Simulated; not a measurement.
# Zn2AlSe, PBE: a self-consistent calculation at fixed positions

Program: an electronic-structure code (development build), plane waves with its own PAW datasets. The cell is a known structure type with other elements put in, then strained and with its atoms displaced. It was generated, and needn't be a real material.

## Input

Lengths are in Å, energies in eV and positions fractional. Keys for the starting density, mixing and convergence are left out.

```yaml
crystal:
  lattice:
    - [0.035497, 3.161011, 3.253642]
    - [3.238023, 0.02013, 3.26901]
    - [3.227951, 3.166306, 0.030202]
  atoms:
    - { symbol: Zn, position: [0.232577, 0.285082, 0.242472] }
    - { symbol: Zn, position: [0.852117, 0.690225, 0.714537] }
    - { symbol: Al, position: [0.067414, 0.033337, 0.901187] }
    - { symbol: Se, position: [0.505933, 0.509217, 0.512322] }
kpoints:
  mp_grid: { grid: [5, 5, 5], shift: [0.5, 0.5, 0.0] }
magnetization:
  spin_polarized: false
scf:
  occupations: { method: fermi_dirac }
  lower_state_search: "off"
hamiltonian:
  pseudopotentials: { kind: paw }
  xc: pbe
basis:
  ecutwfc: 420
```

## Result

- Free energy: -12642.9715 eV per cell, -3160.7429 eV per atom (its zero depends on the PAW datasets)
- Energy extrapolated to zero smearing: -12642.9391 eV per cell
- Valence electrons: 43
- k-points at the start of the run: 63
- Spin: not polarised

Electrons near each atom are the smooth valence density's integral over a sphere (radii in Å: Zn 1.40, Al 1.40, Se 1.40). The spheres may overlap, only waves up to 11 Å⁻¹ are summed, and the values aren't ionic charges.

| Atom | Electrons |
|---|---|
| Zn 1 | 11.30 |
| Zn 2 | 11.35 |
| Al 3 | 2.07 |
| Se 4 | 15.01 |

Long-wave Fourier components of the smooth valence density, as its integral over the cell times exp(-iG·r), in electrons:

| h k l | d, Å | Re | Im |
|---|---|---|---|
| 1 1 1 | 3.733 | -10.8 | 2.08 |
| 0 1 0 | 3.701 | -16.7 | 0.06 |
| 0 0 1 | 3.687 | -13.0 | 1.29 |
| 1 0 0 | 3.679 | -4.66 | -1.74 |
| 1 1 0 | 3.246 | -5.32 | 1.75 |
| 0 1 1 | 3.215 | -4.03 | -4.66 |
| 1 0 1 | 3.154 | -4.76 | 1.06 |
| 1 2 1 | 2.300 | 22.1 | -1.70 |
| 1 0 -1 | 2.268 | 20.3 | -4.49 |
| 2 1 1 | 2.267 | 21.1 | -5.96 |
| 1 1 2 | 2.260 | 22.3 | -1.08 |
| 0 1 -1 | 2.257 | 22.3 | -0.52 |
| 1 -1 0 | 2.242 | 18.9 | -3.45 |
| 2 2 1 | 1.962 | -6.64 | 1.82 |

This state isn't known to be the ground state.
